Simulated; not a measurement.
# Tm2Si4Ru4, a composed functional: a self-consistent calculation at fixed positions

Program: an electronic-structure code (development build), plane waves with its own PAW datasets. The cell is a slab in vacuum. It was generated, and needn't be a real material.

## Input

Lengths are in Å, energies in eV and positions fractional. Keys for the starting density, mixing and convergence are left out.

```yaml
crystal:
  lattice:
    - [5.554597, 0.0, 0.0]
    - [0.03611, -5.839662, 0.0]
    - [0.0, 0.0, 20.63665206]
  atoms:
    - { symbol: Tm, position: [0.134456, 0.74761, 0.44120439] }
    - { symbol: Tm, position: [0.402055, 0.276115, 0.55856199] }
    - { symbol: Si, position: [0.31802, 0.249189, 0.41188852] }
    - { symbol: Si, position: [0.586035, 0.768683, 0.5314815] }
    - { symbol: Si, position: [0.953104, 0.265184, 0.46922277] }
    - { symbol: Si, position: [0.207846, 0.784949, 0.58811148] }
    - { symbol: Ru, position: [0.612022, 0.017317, 0.44424155] }
    - { symbol: Ru, position: [0.897592, 0.510829, 0.56730237] }
    - { symbol: Ru, position: [0.646905, 0.519446, 0.44056513] }
    - { symbol: Ru, position: [0.87599, 0.01442, 0.56049128] }
kpoints:
  mp_grid: { grid: [3, 3, 1], shift: [0.0, 0.5, 0.0] }
magnetization:
  spin_polarized: false
scf:
  occupations: { method: fermi_dirac }
  lower_state_search: "off"
hamiltonian:
  pseudopotentials: { kind: paw }
  xc: { exchange: { rpbe: 0.22, slater: 0.78 }, correlation: lyp }
efield:
  axis: 3
  dipole_correction: true
basis:
  ecutwfc: 420
```

## Result

- Free energy: -50725.0634 eV per cell, -5072.5063 eV per atom (its zero depends on the PAW datasets)
- Energy extrapolated to zero smearing: -50724.5623 eV per cell
- Valence electrons: 126
- k-points at the start of the run: 5
- Spin: not polarised

Electrons near each atom are the smooth valence density's integral over a sphere (radii in Å: Tm 1.40, Si 1.40, Ru 1.40). The spheres may overlap, only waves up to 11 Å⁻¹ are summed, and the values aren't ionic charges.

| Atom | Electrons |
|---|---|
| Tm 1 | 20.85 |
| Tm 2 | 20.87 |
| Si 3 | 3.64 |
| Si 4 | 4.15 |
| Si 5 | 3.90 |
| Si 6 | 3.51 |
| Ru 7 | 15.37 |
| Ru 8 | 15.16 |
| Ru 9 | 15.22 |
| Ru 10 | 15.32 |

Long-wave Fourier components of the smooth valence density, as the integral over the cell of the density times exp(-iG·r), in electrons:

| h k l | d, Å | Re | Im |
|---|---|---|---|
| 0 0 1 | 20.637 | -115 | 1.15 |
| 0 0 2 | 10.318 | 86.6 | -1.71 |
| 0 0 3 | 6.879 | -47.5 | 1.36 |
| 0 1 0 | 5.840 | -2.88 | 0.05 |
| 0 1 1 | 5.619 | 12.9 | -0.92 |
| 0 1 -1 | 5.619 | -8.09 | 0.88 |
| 1 0 0 | 5.554 | -1.25 | 8.13 |
| 1 0 1 | 5.364 | 0.25 | -3.69 |
| 1 0 -1 | 5.364 | 2.62 | -11.9 |
| 0 0 4 | 5.159 | 7.14 | -0.14 |
| 0 1 2 | 5.082 | -20.9 | 1.52 |
| 0 1 -2 | 5.082 | 18.8 | -1.67 |
| 1 0 2 | 4.891 | 0.09 | -0.04 |
| 1 0 -2 | 4.891 | -3.90 | 13.5 |

This state isn't known to be the ground state. Spin polarisation was switched off, and a magnetic state may lie much lower.
